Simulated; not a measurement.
# Pb4Cr2, a composed functional: a self-consistent calculation at fixed positions

Program: an electronic-structure code (development build), plane waves with its own PAW datasets. The cell is a known structure type with other elements put in, at an estimated volume. It was generated, and needn't be a real material.

## Input

Lengths are in Å, energies in eV and positions fractional. Keys for the starting density, mixing and convergence are left out.

```yaml
crystal:
  lattice:
    - [4.308572, 0.0, 0.0]
    - [2.154286, -7.793307, 0.0]
    - [0.0, 0.0, -4.213878]
  atoms:
    - { symbol: Pb, position: [0.43, 0.14, 0.75] }
    - { symbol: Pb, position: [0.57, 0.86, 0.25] }
    - { symbol: Cr, position: [0.1, 0.8, 0.75] }
    - { symbol: Cr, position: [0.9, 0.2, 0.25] }
    - { symbol: Pb, position: [0.75, 0.5, 0.75] }
    - { symbol: Pb, position: [0.25, 0.5, 0.25] }
kpoints:
  mp_grid: { grid: [3, 1, 3], shift: [0, 0, 0] }
magnetization:
  spin_polarized: false
scf:
  occupations: { method: fermi_dirac }
hamiltonian:
  pseudopotentials: { kind: paw }
  xc:
    exchange: pbe
    correlation: pbe
    exx: [{ coeff: 0.331, omega: 0.9 }, { coeff: 0.032 }]
basis:
  ecutwfc: 420
```

## Result

The hybrid ran on the mesh above. Its free energy and density were then corrected to a 4×3×4 mesh, by adding the change that a PBE run showed between the two meshes.

- Free energy: -54386.5688 eV per cell, -9064.4281 eV per atom (its zero depends on the PAW datasets)
- Valence electrons: 84
- k-points at the start of the run: 4
- Spin: not polarised

Electrons near each atom are the smooth valence density's integral over a sphere (radii in Å: Pb 1.40, Cr 1.40). The spheres may overlap, only waves up to 11 Å⁻¹ are summed, and the values aren't ionic charges.

| Atom | Electrons |
|---|---|
| Pb 1 | 12.10 |
| Pb 2 | 12.10 |
| Cr 3 | 12.86 |
| Cr 4 | 12.86 |
| Pb 5 | 12.13 |
| Pb 6 | 12.13 |

Long-wave Fourier components of the smooth valence density, as its integral over the cell times exp(-iG·r), in electrons:

| h k l | d, Å | Re | Im |
|---|---|---|---|
| 0 1 0 | 7.793 | -1.01 | 0.00 |
| 1 0 0 | 4.153 | 0.20 | 0.00 |
| 1 1 0 | 4.153 | 0.19 | 0.00 |
| 0 2 0 | 3.897 | -2.30 | 0.00 |
| 0 1 1 | 3.707 | -6.15 | 0.00 |
| 0 1 -1 | 3.707 | 6.15 | 0.00 |
| 1 2 0 | 3.317 | -10.3 | 0.00 |
| 1 -1 0 | 3.317 | -10.3 | 0.00 |
| 1 0 1 | 2.958 | 2.36 | 0.00 |
| 1 0 -1 | 2.958 | -2.36 | 0.00 |
| 1 1 1 | 2.958 | -2.36 | 0.00 |
| 1 1 -1 | 2.958 | 2.36 | 0.00 |
| 0 2 1 | 2.861 | 3.44 | 0.00 |
| 0 2 -1 | 2.861 | -3.44 | 0.00 |

This state isn't known to be the ground state.
